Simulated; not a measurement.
# Cd2Cl8K2, r2SCAN: a self-consistent calculation at fixed positions

Program: an electronic-structure code (development build), plane waves with its own PAW datasets. The cell is a known structure type with other elements put in, then strained and with its atoms displaced. It was generated, and needn't be a real material.

## Input

Lengths are in Å, energies in eV and positions fractional. Keys for the starting density, mixing and convergence are left out.

```yaml
crystal:
  lattice:
    - [-0.024837, 6.337758, -0.023846]
    - [7.160894, -0.024837, 0.123443]
    - [3.430767, 3.182976, -7.392216]
  atoms:
    - { symbol: Cd, position: [0.35403, 0.126336, 0.750184] }
    - { symbol: Cd, position: [0.620127, 0.901976, 0.241416] }
    - { symbol: Cl, position: [0.732644, 0.386333, 0.573518] }
    - { symbol: Cl, position: [0.93229, 0.74296, 0.058399] }
    - { symbol: Cl, position: [0.23784, 0.04761, 0.576421] }
    - { symbol: Cl, position: [0.544307, 0.19838, 0.079252] }
    - { symbol: Cl, position: [0.306337, 0.641381, 0.389457] }
    - { symbol: Cl, position: [0.127473, 0.290596, 0.938609] }
    - { symbol: Cl, position: [0.803382, 0.938181, 0.415441] }
    - { symbol: Cl, position: [0.431586, 0.828967, 0.935859] }
    - { symbol: K, position: [0.854258, 0.613476, 0.761141] }
    - { symbol: K, position: [0.1132, 0.378992, 0.259583] }
kpoints:
  mp_grid: { grid: [3, 3, 3], shift: [0.5, 0.5, 0.5] }
magnetization:
  spin_polarized: false
scf:
  occupations: { method: fermi_dirac }
  lower_state_search: "off"
hamiltonian:
  pseudopotentials: { kind: paw }
  xc: r2scan
basis:
  ecutwfc: 500
```

## Result

- Free energy: -28303.5557 eV per cell, -2358.6296 eV per atom (its zero depends on the PAW datasets)
- Energy extrapolated to zero smearing: -28303.3630 eV per cell
- Valence electrons: 114
- k-points at the start of the run: 14
- Spin: not polarised

Electrons near each atom are the smooth valence density's integral over a sphere (radii in Å: Cd 1.40, Cl 1.28, K 1.40). The spheres may overlap, only waves up to 11 Å⁻¹ are summed, and the values aren't ionic charges.

| Atom | Electrons |
|---|---|
| Cd 1 | 18.98 |
| Cd 2 | 18.96 |
| Cl 3 | 6.16 |
| Cl 4 | 6.11 |
| Cl 5 | 6.33 |
| Cl 6 | 6.26 |
| Cl 7 | 6.22 |
| Cl 8 | 6.18 |
| Cl 9 | 6.22 |
| Cl 10 | 6.18 |
| K 11 | 7.82 |
| K 12 | 7.84 |

Long-wave Fourier components of the smooth valence density, as its integral over the cell times exp(-iG·r), in electrons:

| h k l | d, Å | Re | Im |
|---|---|---|---|
| 0 0 1 | 7.438 | 2.52 | -1.93 |
| 0 1 0 | 6.541 | 22.1 | -1.74 |
| 0 1 1 | 6.362 | 19.8 | -1.53 |
| 1 0 1 | 5.846 | 17.2 | -0.29 |
| 1 0 0 | 5.816 | -15.2 | -3.48 |
| 1 -1 0 | 4.762 | -4.08 | -2.56 |
| 1 1 1 | 4.728 | 6.35 | 1.12 |
| 0 1 -1 | 4.146 | -16.6 | 2.70 |
| 1 -1 1 | 4.064 | 43.4 | 5.97 |
| 1 1 0 | 4.023 | -43.4 | -1.04 |
| 0 1 2 | 4.010 | -19.4 | -1.03 |
| 1 -1 -1 | 3.958 | -46.9 | -5.80 |
| 1 1 2 | 3.958 | 40.2 | 0.87 |
| 1 0 2 | 3.919 | 20.2 | 3.12 |

This state isn't known to be the ground state.
